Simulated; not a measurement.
# Ir3Ce, a composed functional: a self-consistent calculation at fixed positions

Program: an electronic-structure code (development build), plane waves with its own PAW datasets. The cell is a known structure type with other elements put in, then strained and with its atoms displaced. It was generated, and needn't be a real material.

## Input

Lengths are in Å, energies in eV and positions fractional. Keys for the starting density, mixing and convergence are left out.

```yaml
crystal:
  lattice:
    - [3.965091, -0.040359, 0.003656]
    - [-0.040359, 4.009416, -0.061178]
    - [0.003656, -0.061178, 3.776172]
  atoms:
    - { symbol: Ir, position: [0.989501, 0.493968, 0.479068] }
    - { symbol: Ir, position: [0.470252, 0.99489, 0.492963] }
    - { symbol: Ir, position: [0.488146, 0.503804, 0.003959] }
    - { symbol: Ce, position: [0.985312, 0.017441, 0.970423] }
kpoints:
  mp_grid: { grid: [5, 5, 5], shift: [0.0, 0.5, 0.5] }
magnetization:
  spin_polarized: false
scf:
  occupations: { method: fermi_dirac, width: 0.137 }
  lower_state_search: "off"
hamiltonian:
  pseudopotentials: { kind: paw }
  xc: { exchange: slater, correlation: lyp }
basis:
  ecutwfc: 420
```

## Result

- Free energy: -41006.5148 eV per cell, -10251.6287 eV per atom (its zero depends on the PAW datasets)
- Energy extrapolated to zero smearing: -41006.4343 eV per cell
- Valence electrons: 63
- k-points at the start of the run: 63
- Spin: not polarised

Electrons near each atom are the smooth valence density's integral over a sphere (radii in Å: Ir 1.40, Ce 1.40). The spheres may overlap, only waves up to 11 Å⁻¹ are summed, and the values aren't ionic charges.

| Atom | Electrons |
|---|---|
| Ir 1 | 16.33 |
| Ir 2 | 16.34 |
| Ir 3 | 16.31 |
| Ce 4 | 10.12 |

Long-wave Fourier components of the smooth valence density, as its integral over the cell times exp(-iG·r), in electrons:

| h k l | d, Å | Re | Im |
|---|---|---|---|
| 0 1 0 | 4.007 | -5.54 | -0.54 |
| 1 0 0 | 3.965 | -5.31 | -1.77 |
| 0 0 1 | 3.775 | -5.48 | -1.20 |
| 1 -1 0 | 2.847 | -5.28 | 0.05 |
| 0 1 -1 | 2.792 | -5.44 | -1.94 |
| 1 1 0 | 2.790 | -4.97 | -2.58 |
| 1 0 1 | 2.736 | -5.38 | 0.90 |
| 1 0 -1 | 2.732 | -5.23 | 0.62 |
| 0 1 1 | 2.706 | -5.27 | 1.54 |
| 1 -1 1 | 2.299 | 23.4 | 3.98 |
| 1 1 -1 | 2.267 | 23.1 | 1.09 |
| 1 -1 -1 | 2.248 | 22.8 | 0.94 |
| 1 1 1 | 2.222 | 22.0 | 3.87 |
| 0 2 0 | 2.004 | 18.4 | 0.23 |

This state isn't known to be the ground state.
